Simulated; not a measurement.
# Al2Tb, HSE06: a self-consistent calculation at fixed positions

Program: an electronic-structure code (development build), plane waves with its own PAW datasets. The cell is a known structure type with other elements put in, at an estimated volume. It was generated, and needn't be a real material.

## Input

Lengths are in Å, energies in eV and positions fractional. Keys for the starting density, mixing and convergence are left out.

```yaml
crystal:
  lattice:
    - [4.29851, 0.0, 0.0]
    - [-2.149255, 3.722619, 0.0]
    - [0.0, 0.0, 4.077119]
  atoms:
    - { symbol: Al, position: [0.3333, 0.6667, 0.5], spin: 0.0 }
    - { symbol: Al, position: [0.6666, 0.3333, 0.5], spin: 0.0 }
    - { symbol: Tb, position: [0.0, 0.0, 0.0], spin: 6.0 }
kpoints:
  mp_grid: { grid: [5, 5, 5], shift: [0, 0, 0] }
magnetization:
  spin_polarized: true
scf:
  occupations: { method: methfessel_paxton, width: 0.1274 }
hamiltonian:
  pseudopotentials: { kind: paw }
  xc: hse06
basis:
  ecutwfc: 420
```

## Result

- Free energy: -11022.6435 eV per cell, -3674.2145 eV per atom (its zero depends on the PAW datasets)
- Energy extrapolated to zero smearing: -11022.6436 eV per cell
- Valence electrons: 25
- k-points at the start of the run: 27
- Spin: collinear
- Total spin moment of the cell: about 6.2 μB

Electrons near each atom are the smooth valence density's integral over a sphere (radii in Å: Al 1.40, Tb 1.40). The spheres may overlap, only waves up to 11 Å⁻¹ are summed, and the values aren't ionic charges. The spin moments are the program's own, from other spheres that don't overlap.

| Atom | Electrons | Spin moment, μB |
|---|---|---|
| Al 1 | 2.29 | -0.01 |
| Al 2 | 2.29 | -0.01 |
| Tb 3 | 16.63 | 6.12 |

Long-wave Fourier components of the smooth valence density, as the integral over the cell of the density times exp(-iG·r), in electrons:

| h k l | d, Å | Re | Im |
|---|---|---|---|
| 0 0 1 | 4.077 | 11.4 | 0.00 |
| 0 1 0 | 3.723 | 12.2 | 0.00 |
| 1 0 0 | 3.723 | 12.2 | 0.00 |
| 1 -1 0 | 3.723 | 12.2 | 0.00 |
| 0 1 1 | 2.749 | 10.9 | 0.00 |
| 0 1 -1 | 2.749 | 10.9 | 0.00 |
| 1 0 1 | 2.749 | 10.9 | 0.00 |
| 1 0 -1 | 2.749 | 10.9 | 0.00 |
| 1 -1 1 | 2.749 | 10.9 | 0.00 |
| 1 -1 -1 | 2.749 | 10.9 | 0.00 |
| 1 1 0 | 2.149 | 8.10 | 0.00 |
| 1 -2 0 | 2.149 | 8.09 | 0.00 |
| 2 -1 0 | 2.149 | 8.09 | 0.00 |
| 0 0 2 | 2.039 | 7.64 | 0.00 |

This state isn't known to be the ground state. A hybrid can settle in a wrong state on a partly filled d or f shell, so these values are doubtful.
